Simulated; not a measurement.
# S2Si2Zr2, PBEsol: a self-consistent calculation at fixed positions

Program: an electronic-structure code (development build), plane waves with its own PAW datasets. The cell is strained, with displaced atoms. It was generated, and needn't be a real material.

## Input

Lengths are in Å, energies in eV and positions fractional. Keys for the starting density, mixing and convergence are left out.

```yaml
crystal:
  lattice:
    - [3.642373, 0.020489, -0.005388]
    - [0.020489, 3.560337, 0.022633]
    - [-0.012245, 0.051442, 7.951596]
  atoms:
    - { symbol: S, position: [0.981893, 0.531137, 0.604823] }
    - { symbol: S, position: [0.515135, 0.002532, 0.369753] }
    - { symbol: Si, position: [0.052611, 0.937571, 0.981331] }
    - { symbol: Si, position: [0.515632, 0.530193, 0.981156] }
    - { symbol: Zr, position: [0.959199, 0.51554, 0.295565] }
    - { symbol: Zr, position: [0.548671, 0.988542, 0.734317] }
kpoints:
  mp_grid: { grid: [5, 5, 3], shift: [0.5, 0.0, 0.5] }
magnetization:
  spin_polarized: false
scf:
  occupations: { method: gaussian, width: 0.0588 }
  lower_state_search: "off"
hamiltonian:
  pseudopotentials: { kind: paw }
  xc: pbesol
basis:
  ecutwfc: 420
```

## Result

- Free energy: -11276.3426 eV per cell, -1879.3904 eV per atom (its zero depends on the PAW datasets)
- Energy extrapolated to zero smearing: -11276.3426 eV per cell
- Valence electrons: 44
- k-points at the start of the run: 38
- Spin: not polarised

Electrons near each atom are the smooth valence density's integral over a sphere (radii in Å: S 1.32, Si 1.40, Zr 1.40). The spheres may overlap, only waves up to 11 Å⁻¹ are summed, and the values aren't ionic charges.

| Atom | Electrons |
|---|---|
| S 1 | 5.52 |
| S 2 | 5.53 |
| Si 3 | 3.64 |
| Si 4 | 3.68 |
| Zr 5 | 10.15 |
| Zr 6 | 10.22 |

Long-wave Fourier components of the smooth valence density, as its integral over the cell times exp(-iG·r), in electrons:

| h k l | d, Å | Re | Im |
|---|---|---|---|
| 0 0 1 | 7.951 | -5.21 | 0.56 |
| 0 0 2 | 3.975 | -9.62 | 3.75 |
| 1 0 0 | 3.642 | -0.04 | 4.40 |
| 0 1 0 | 3.560 | 0.02 | 2.80 |
| 1 0 -1 | 3.315 | -1.29 | 6.78 |
| 1 0 1 | 3.307 | -1.94 | -9.74 |
| 0 1 1 | 3.265 | 1.05 | 8.76 |
| 0 1 -1 | 3.234 | 1.75 | -8.38 |
| 1 0 -2 | 2.690 | 1.62 | -2.18 |
| 1 0 2 | 2.681 | 0.95 | -3.37 |
| 0 1 2 | 2.669 | -1.34 | 0.15 |
| 0 0 3 | 2.650 | 8.74 | -0.40 |
| 0 1 -2 | 2.635 | -1.55 | -0.58 |
| 1 1 0 | 2.561 | -12.0 | 0.58 |

This state isn't known to be the ground state.
